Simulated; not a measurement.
# O10S2Bi4, a composed functional: a self-consistent calculation at fixed positions

Program: an electronic-structure code (development build), plane waves with its own PAW datasets. The cell is a known structure type with other elements put in, at an estimated volume. It was generated, and needn't be a real material.

## Input

Lengths are in Å, energies in eV and positions fractional. Keys for the starting density, mixing and convergence are left out.

```yaml
crystal:
  lattice:
    - [0.0, 5.636436, 0.0]
    - [6.852825, -2.818218, 0.0]
    - [3.058427, 0.0, -6.30278]
  atoms:
    - { symbol: O, position: [0.2535, 0.0, 0.0] }
    - { symbol: O, position: [0.7465, 0.0, 0.0] }
    - { symbol: O, position: [0.715, 0.43, 0.7085] }
    - { symbol: O, position: [0.285, 0.57, 0.2915] }
    - { symbol: S, position: [0.8317, 0.6634, 0.6586] }
    - { symbol: S, position: [0.1683, 0.3366, 0.3414] }
    - { symbol: Bi, position: [0.5255, 0.051, 0.7269] }
    - { symbol: Bi, position: [0.4745, 0.949, 0.2731] }
    - { symbol: O, position: [0.1024, 0.2048, 0.5736] }
    - { symbol: O, position: [0.8976, 0.7952, 0.4264] }
    - { symbol: O, position: [0.0693, 0.712, 0.7526] }
    - { symbol: O, position: [0.3573, 0.288, 0.2474] }
    - { symbol: O, position: [0.9307, 0.288, 0.2474] }
    - { symbol: O, position: [0.6427, 0.712, 0.7526] }
    - { symbol: Bi, position: [0.1473, 0.2946, 0.8913] }
    - { symbol: Bi, position: [0.8527, 0.7054, 0.1087] }
kpoints:
  mp_grid: { grid: [4, 3, 3], shift: [0.5, 0.0, 0.0] }
magnetization:
  spin_polarized: false
scf:
  occupations: { method: fermi_dirac, width: 0.0204 }
  lower_state_search: "off"
hamiltonian:
  pseudopotentials: { kind: paw }
  xc: { exchange: { rpw86: 0.34, rpbe: 0.66 }, correlation: lda }
basis:
  ecutwfc: 420
```

## Result

- Free energy: -57760.5151 eV per cell, -3610.0322 eV per atom (its zero depends on the PAW datasets)
- Energy extrapolated to zero smearing: -57760.5110 eV per cell
- Valence electrons: 132
- k-points at the start of the run: 18
- Spin: not polarised

Electrons near each atom are the smooth valence density's integral over a sphere (radii in Å: O 0.95, S 1.32, Bi 1.40). The spheres may overlap, only waves up to 11 Å⁻¹ are summed, and the values aren't ionic charges.

| Atom | Electrons |
|---|---|
| O 1 | 5.70 |
| O 2 | 5.70 |
| O 3 | 5.97 |
| O 4 | 5.97 |
| S 5 | 10.19 |
| S 6 | 10.19 |
| Bi 7 | 12.66 |
| Bi 8 | 12.66 |
| O 9 | 5.98 |
| O 10 | 5.98 |
| O 11 | 5.97 |
| O 12 | 5.97 |
| O 13 | 5.97 |
| O 14 | 5.97 |
| Bi 15 | 12.61 |
| Bi 16 | 12.61 |

Long-wave Fourier components of the smooth valence density, as its integral over the cell times exp(-iG·r), in electrons:

| h k l | d, Å | Re | Im |
|---|---|---|---|
| 0 0 1 | 6.303 | 9.25 | 0.00 |
| 0 1 0 | 6.165 | 10.8 | 0.00 |
| 0 1 1 | 5.871 | 8.35 | 0.00 |
| 1 0 0 | 5.126 | 4.33 | 0.00 |
| 1 -1 0 | 5.126 | 4.33 | 0.00 |
| 1 0 1 | 4.386 | -5.12 | 0.00 |
| 1 -1 -1 | 4.386 | -5.11 | 0.00 |
| 0 1 -1 | 3.677 | 2.81 | 0.00 |
| 1 0 -1 | 3.665 | 11.4 | 0.00 |
| 1 -1 1 | 3.665 | 11.4 | 0.00 |
| 0 1 2 | 3.491 | 17.2 | 0.00 |
| 1 1 1 | 3.489 | -0.82 | 0.00 |
| 1 -2 -1 | 3.489 | -0.83 | 0.00 |
| 0 2 1 | 3.421 | 15.3 | 0.00 |

This state isn't known to be the ground state.
